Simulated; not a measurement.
# DyS, r2SCAN +U with spin-orbit coupling: a self-consistent calculation at fixed positions

Program: an electronic-structure code (development build), plane waves with its own PAW datasets. The cell is a known structure type with other elements put in, at an estimated volume. It was generated, and needn't be a real material.

## Input

Lengths are in Å, energies in eV and positions fractional. Keys for the starting density, mixing and convergence are left out.

```yaml
crystal:
  lattice:
    - [0.0, 2.82437662, 2.82437662]
    - [2.82437662, 0.0, 2.82437662]
    - [2.82437662, 2.82437662, 0.0]
  atoms:
    - { symbol: Dy, position: [0.0, 0.0, 0.0] }
    - { symbol: S, position: [0.5, 0.5, 0.5] }
kpoints:
  mp_grid: { grid: [6, 6, 6], shift: [0.0, 0.0, 0.0] }
magnetization:
  noncollinear: true
  spin_orbit: true
scf:
  occupations: { method: fermi_dirac }
hamiltonian:
  pseudopotentials: { kind: paw_fr }
  xc: r2scan
  hubbard:
    projectors: all-electron-ortho-atomic
    sites: [{ species: Dy, l: f, u: 5.75, j: 0.51 }]
basis:
  ecutwfc: 500
```

## Result

- Free energy: -11503.2105 eV per cell, -5751.6052 eV per atom (its zero depends on the PAW datasets)
- Energy extrapolated to zero smearing: -11503.1899 eV per cell
- Valence electrons: 26
- k-points at the start of the run: 112 (the crystal's symmetry wasn't imposed)
- Spin: spinor wavefunctions, with every site's spin moment under 0.01 μB

Electrons near each atom are the smooth valence density's integral over a sphere (radii in Å: Dy 1.40, S 1.32). The spheres may overlap, only waves up to 11 Å⁻¹ are summed, and the values aren't ionic charges.

| Atom | Electrons |
|---|---|
| Dy 1 | 17.94 |
| S 2 | 5.49 |

Eigenvalues of the Hubbard occupation matrices (spin and orbital together):

- Dy 1 4f: 0.00 0.00 0.00 0.00 0.92 0.92 0.99 0.99 0.99 0.99 0.99 0.99 1.00 1.00

Long-wave Fourier components of the smooth valence density, as its integral over the cell times exp(-iG·r), in electrons:

| h k l | d, Å | Re | Im |
|---|---|---|---|
| 0 0 1 | 3.261 | 10.4 | 0.00 |
| 0 1 0 | 3.261 | 10.4 | 0.00 |
| 1 0 0 | 3.261 | 10.4 | 0.00 |
| 1 1 1 | 3.261 | 10.4 | 0.00 |
| 0 1 1 | 2.824 | 14.7 | 0.00 |
| 1 0 1 | 2.824 | 14.7 | 0.00 |
| 1 1 0 | 2.824 | 14.7 | 0.00 |
| 0 1 -1 | 1.997 | 9.50 | 0.00 |
| 1 0 -1 | 1.997 | 9.50 | 0.00 |
| 1 1 2 | 1.997 | 9.52 | 0.00 |
| 1 -1 0 | 1.997 | 9.52 | 0.00 |
| 1 2 1 | 1.997 | 9.50 | 0.00 |
| 2 1 1 | 1.997 | 9.50 | 0.00 |
| 1 1 -1 | 1.703 | 6.81 | 0.00 |

A later search on this cell and these settings reached a lower state, so the state above isn't the ground state. An open f shell has many self-consistent states, and a run often ends in a higher one.
